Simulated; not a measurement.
# YB6, a composed functional: a self-consistent calculation at fixed positions

Program: an electronic-structure code (development build), plane waves with its own PAW datasets. The cell is a known structure type with other elements put in, at an estimated volume. It was generated, and needn't be a real material.

## Input

Lengths are in Å, energies in eV and positions fractional. Keys for the starting density, mixing and convergence are left out.

```yaml
crystal:
  lattice:
    - [4.058394, 0.0, 0.0]
    - [0.0, 4.058394, 0.0]
    - [0.0, 0.0, 4.058394]
  atoms:
    - { symbol: "Y", position: [0.0, 0.0, 0.0] }
    - { symbol: B, position: [0.5, 0.5, 0.207] }
    - { symbol: B, position: [0.5, 0.5, 0.793] }
    - { symbol: B, position: [0.207, 0.5, 0.5] }
    - { symbol: B, position: [0.793, 0.5, 0.5] }
    - { symbol: B, position: [0.5, 0.207, 0.5] }
    - { symbol: B, position: [0.5, 0.793, 0.5] }
kpoints:
  mp_grid: { grid: [5, 5, 5], shift: [0.0, 0.0, 0.0] }
magnetization:
  spin_polarized: false
scf:
  occupations: { method: tetrahedron }
  lower_state_search: "off"
hamiltonian:
  pseudopotentials: { kind: paw }
  xc: { exchange: r2scan, correlation: pbe }
basis:
  ecutwfc: 500
```

## Result

- Free energy: -4802.3532 eV per cell, -686.0505 eV per atom (its zero depends on the PAW datasets)
- Valence electrons: 29
- k-points at the start of the run: 10
- Spin: not polarised

Electrons near each atom are the smooth valence density's integral over a sphere (radii in Å: Y 1.40, B 1.15). The spheres may overlap, only waves up to 11 Å⁻¹ are summed, and the values aren't ionic charges.

| Atom | Electrons |
|---|---|
| Y 1 | 8.71 |
| B 2 | 3.86 |
| B 3 | 3.86 |
| B 4 | 3.86 |
| B 5 | 3.86 |
| B 6 | 3.86 |
| B 7 | 3.86 |

Long-wave Fourier components of the smooth valence density, as its integral over the cell times exp(-iG·r), in electrons:

| h k l | d, Å | Re | Im |
|---|---|---|---|
| 0 0 1 | 4.058 | -0.13 | 0.00 |
| 0 1 0 | 4.058 | -0.13 | 0.00 |
| 1 0 0 | 4.058 | -0.13 | 0.00 |
| 0 1 1 | 2.870 | 6.14 | 0.00 |
| 0 1 -1 | 2.870 | 6.14 | 0.00 |
| 1 0 1 | 2.870 | 6.14 | 0.00 |
| 1 0 -1 | 2.870 | 6.14 | 0.00 |
| 1 1 0 | 2.870 | 6.14 | 0.00 |
| 1 -1 0 | 2.870 | 6.14 | 0.00 |
| 1 1 1 | 2.343 | 5.23 | 0.00 |
| 1 1 -1 | 2.343 | 5.23 | 0.00 |
| 1 -1 1 | 2.343 | 5.23 | 0.00 |
| 1 -1 -1 | 2.343 | 5.23 | 0.00 |
| 0 0 2 | 2.029 | 4.26 | 0.00 |

This state isn't known to be the ground state.
